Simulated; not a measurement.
# La3Mg3Tl3, r2SCAN: a self-consistent calculation at fixed positions

Program: an electronic-structure code (development build), plane waves with its own PAW datasets. The cell is disordered. It was generated, and needn't be a real material.

## Input

Lengths are in Å, energies in eV and positions fractional. Keys for the starting density, mixing and convergence are left out.

```yaml
crystal:
  lattice:
    - [7.447688, 0.003495, -1.3639]
    - [-0.392158, 6.558478, 0.835727]
    - [0.162119, -0.477371, 5.672679]
  atoms:
    - { symbol: La, position: [0.969076, 0.449147, 0.224942] }
    - { symbol: La, position: [0.500708, 0.992406, 0.402939] }
    - { symbol: La, position: [0.270249, 0.718474, 0.851798] }
    - { symbol: Mg, position: [0.70905, 0.808309, 0.014537] }
    - { symbol: Mg, position: [0.228974, 0.187867, 0.972074] }
    - { symbol: Mg, position: [0.855699, 0.749847, 0.598352] }
    - { symbol: Tl, position: [0.53478, 0.366021, 0.77333] }
    - { symbol: Tl, position: [0.544471, 0.481872, 0.276049] }
    - { symbol: Tl, position: [0.858066, 0.15987, 0.762637] }
kpoints:
  mp_grid: { grid: [3, 3, 3], shift: [0.0, 0.5, 0.5] }
magnetization:
  spin_polarized: false
scf:
  occupations: { method: fermi_dirac, width: 0.1397 }
  lower_state_search: "off"
hamiltonian:
  pseudopotentials: { kind: paw }
  xc: r2scan
basis:
  ecutwfc: 500
```

## Result

- Free energy: -58948.0002 eV per cell, -6549.7778 eV per atom (its zero depends on the PAW datasets)
- Energy extrapolated to zero smearing: -58947.7437 eV per cell
- Valence electrons: 102
- k-points at the start of the run: 14
- Spin: not polarised

Electrons near each atom are the smooth valence density's integral over a sphere (radii in Å: La 1.40, Mg 1.40, Tl 1.40). The spheres may overlap, only waves up to 11 Å⁻¹ are summed, and the values aren't ionic charges.

| Atom | Electrons |
|---|---|
| La 1 | 8.17 |
| La 2 | 8.22 |
| La 3 | 8.22 |
| Mg 4 | 8.96 |
| Mg 5 | 8.95 |
| Mg 6 | 8.93 |
| Tl 7 | 11.42 |
| Tl 8 | 11.46 |
| Tl 9 | 11.42 |

Long-wave Fourier components of the smooth valence density, as its integral over the cell times exp(-iG·r), in electrons:

| h k l | d, Å | Re | Im |
|---|---|---|---|
| 1 0 0 | 7.463 | -12.0 | 14.7 |
| 0 1 0 | 6.599 | -7.17 | -3.83 |
| 0 0 1 | 5.627 | 10.5 | 10.5 |
| 1 -1 0 | 5.139 | 11.6 | -1.98 |
| 1 0 -1 | 4.853 | 3.58 | -15.2 |
| 1 1 0 | 4.769 | -0.67 | 1.74 |
| 0 1 1 | 4.345 | 4.35 | 4.80 |
| 0 1 -1 | 4.221 | -4.10 | -14.3 |
| 1 0 1 | 4.202 | -1.06 | -2.64 |
| 1 -1 -1 | 4.056 | 9.78 | 5.52 |
| 1 1 -1 | 3.778 | 8.43 | -21.2 |
| 2 0 0 | 3.732 | 2.36 | 5.33 |
| 1 -1 1 | 3.578 | 7.16 | 9.37 |
| 1 1 1 | 3.512 | -12.4 | 7.59 |

This state isn't known to be the ground state.
